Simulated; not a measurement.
# O8Rh4, PBE: a self-consistent calculation at fixed positions

Program: an electronic-structure code (development build), plane waves with its own PAW datasets. The cell is disordered. It was generated, and needn't be a real material.

## Input

Lengths are in Å, energies in eV and positions fractional. Keys for the starting density, mixing and convergence are left out.

```yaml
crystal:
  lattice:
    - [4.450214, 0.511282, -0.100124]
    - [0.025747, 5.204265, 0.444142]
    - [0.197627, -0.602078, 5.667627]
  atoms:
    - { symbol: O, position: [0.911862, 0.504684, 0.78145] }
    - { symbol: O, position: [0.733692, 0.725055, 0.000442] }
    - { symbol: O, position: [0.253484, 0.324757, 0.886989] }
    - { symbol: O, position: [0.304359, 0.485187, 0.215028] }
    - { symbol: O, position: [0.637635, 0.393623, 0.047432] }
    - { symbol: O, position: [0.26658, 0.674834, 0.956127] }
    - { symbol: O, position: [0.494757, 0.503484, 0.721055] }
    - { symbol: O, position: [0.9081, 0.180848, 0.884182] }
    - { symbol: Rh, position: [0.354571, 0.03932, 0.188732] }
    - { symbol: Rh, position: [0.997506, 0.751604, 0.460855] }
    - { symbol: Rh, position: [0.794095, 0.274238, 0.439343] }
    - { symbol: Rh, position: [0.469337, 0.949186, 0.704246] }
kpoints:
  mp_grid: { grid: [4, 4, 3], shift: [0.0, 0.0, 0.5] }
magnetization:
  spin_polarized: false
scf:
  occupations: { method: fermi_dirac }
  lower_state_search: "off"
hamiltonian:
  pseudopotentials: { kind: paw }
  xc: pbe
basis:
  ecutwfc: 420
```

## Result

- Free energy: -30112.5719 eV per cell, -2509.3810 eV per atom (its zero depends on the PAW datasets)
- Energy extrapolated to zero smearing: -30112.3225 eV per cell
- Valence electrons: 116
- k-points at the start of the run: 26
- Spin: not polarised

Electrons near each atom are the smooth valence density's integral over a sphere (radii in Å: O 0.95, Rh 1.40). The spheres may overlap, only waves up to 11 Å⁻¹ are summed, and the values aren't ionic charges.

| Atom | Electrons |
|---|---|
| O 1 | 5.38 |
| O 2 | 5.33 |
| O 3 | 5.42 |
| O 4 | 5.39 |
| O 5 | 5.35 |
| O 6 | 5.38 |
| O 7 | 5.40 |
| O 8 | 5.35 |
| Rh 9 | 15.84 |
| Rh 10 | 15.86 |
| Rh 11 | 15.84 |
| Rh 12 | 15.88 |

Long-wave Fourier components of the smooth valence density, as its integral over the cell times exp(-iG·r), in electrons:

| h k l | d, Å | Re | Im |
|---|---|---|---|
| 0 0 1 | 5.702 | -1.29 | 3.74 |
| 0 1 0 | 5.186 | 1.92 | -1.85 |
| 1 0 0 | 4.450 | -6.93 | -0.79 |
| 0 1 -1 | 3.877 | 0.27 | 0.06 |
| 0 1 1 | 3.798 | -10.1 | -6.86 |
| 1 1 0 | 3.591 | -2.93 | -4.63 |
| 1 0 1 | 3.512 | -18.7 | -16.6 |
| 1 0 -1 | 3.504 | -8.42 | -7.67 |
| 1 -1 0 | 3.198 | -19.3 | -12.6 |
| 1 1 -1 | 3.055 | -12.8 | -2.07 |
| 1 1 1 | 3.022 | -1.78 | -12.6 |
| 0 0 2 | 2.851 | 1.35 | 5.52 |
| 1 -1 1 | 2.807 | 0.86 | 5.27 |
| 1 -1 -1 | 2.772 | 24.0 | 9.47 |

This state isn't known to be the ground state.
